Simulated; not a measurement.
# Ca2Mn2Bi4, PBE: a self-consistent calculation at fixed positions

Program: an electronic-structure code (development build), plane waves with its own PAW datasets. The cell is strained, with displaced atoms. It was generated, and needn't be a real material.

## Input

Lengths are in Å, energies in eV and positions fractional. Keys for the starting density, mixing and convergence are left out.

```yaml
crystal:
  lattice:
    - [4.494275, -0.004158, 0.004071]
    - [-0.004158, 4.486675, 0.016423]
    - [0.010023, 0.040438, 11.117083]
  atoms:
    - { symbol: Ca, position: [0.961613, 0.483223, 0.735915] }
    - { symbol: Ca, position: [0.538511, 0.985381, 0.259143] }
    - { symbol: Mn, position: [0.008727, 0.976511, 0.999997] }
    - { symbol: Mn, position: [0.494468, 0.503807, 0.994434] }
    - { symbol: Bi, position: [0.98601, 0.997204, 0.497972] }
    - { symbol: Bi, position: [0.511219, 0.44799, 0.484961] }
    - { symbol: Bi, position: [0.991853, 0.491815, 0.192421] }
    - { symbol: Bi, position: [0.505425, 0.013702, 0.836736] }
kpoints:
  mp_grid: { grid: [4, 4, 2], shift: [0.5, 0.5, 0.0] }
magnetization:
  spin_polarized: false
scf:
  occupations: { method: fermi_dirac }
  lower_state_search: "off"
hamiltonian:
  pseudopotentials: { kind: paw }
  xc: pbe
basis:
  ecutwfc: 420
```

## Result

- Free energy: -61016.0958 eV per cell, -7627.0120 eV per atom (its zero depends on the PAW datasets)
- Energy extrapolated to zero smearing: -61015.8876 eV per cell
- Valence electrons: 110
- k-points at the start of the run: 16
- Spin: not polarised

Electrons near each atom are the smooth valence density's integral over a sphere (radii in Å: Ca 1.40, Mn 1.40, Bi 1.40). The spheres may overlap, only waves up to 11 Å⁻¹ are summed, and the values aren't ionic charges.

| Atom | Electrons |
|---|---|
| Ca 1 | 8.38 |
| Ca 2 | 8.45 |
| Mn 3 | 13.98 |
| Mn 4 | 13.99 |
| Bi 5 | 12.89 |
| Bi 6 | 12.90 |
| Bi 7 | 12.87 |
| Bi 8 | 12.94 |

Long-wave Fourier components of the smooth valence density, as its integral over the cell times exp(-iG·r), in electrons:

| h k l | d, Å | Re | Im |
|---|---|---|---|
| 0 0 1 | 11.117 | 11.8 | -2.19 |
| 0 0 2 | 5.558 | 20.1 | 5.75 |
| 1 0 0 | 4.494 | -0.06 | 5.09 |
| 0 1 0 | 4.487 | 0.46 | -2.79 |
| 0 1 1 | 4.171 | 2.50 | 9.86 |
| 1 0 1 | 4.169 | -1.65 | -7.40 |
| 1 0 -1 | 4.164 | -2.26 | 2.16 |
| 0 1 -1 | 4.150 | -0.14 | -0.58 |
| 0 0 3 | 3.706 | -10.9 | 3.50 |
| 0 1 2 | 3.504 | 3.82 | 13.8 |
| 1 0 2 | 3.498 | -2.36 | -21.3 |
| 1 0 -2 | 3.492 | -2.37 | 15.1 |
| 0 1 -2 | 3.479 | 2.31 | -13.6 |
| 1 -1 0 | 3.178 | 9.30 | -3.51 |

This state isn't known to be the ground state.
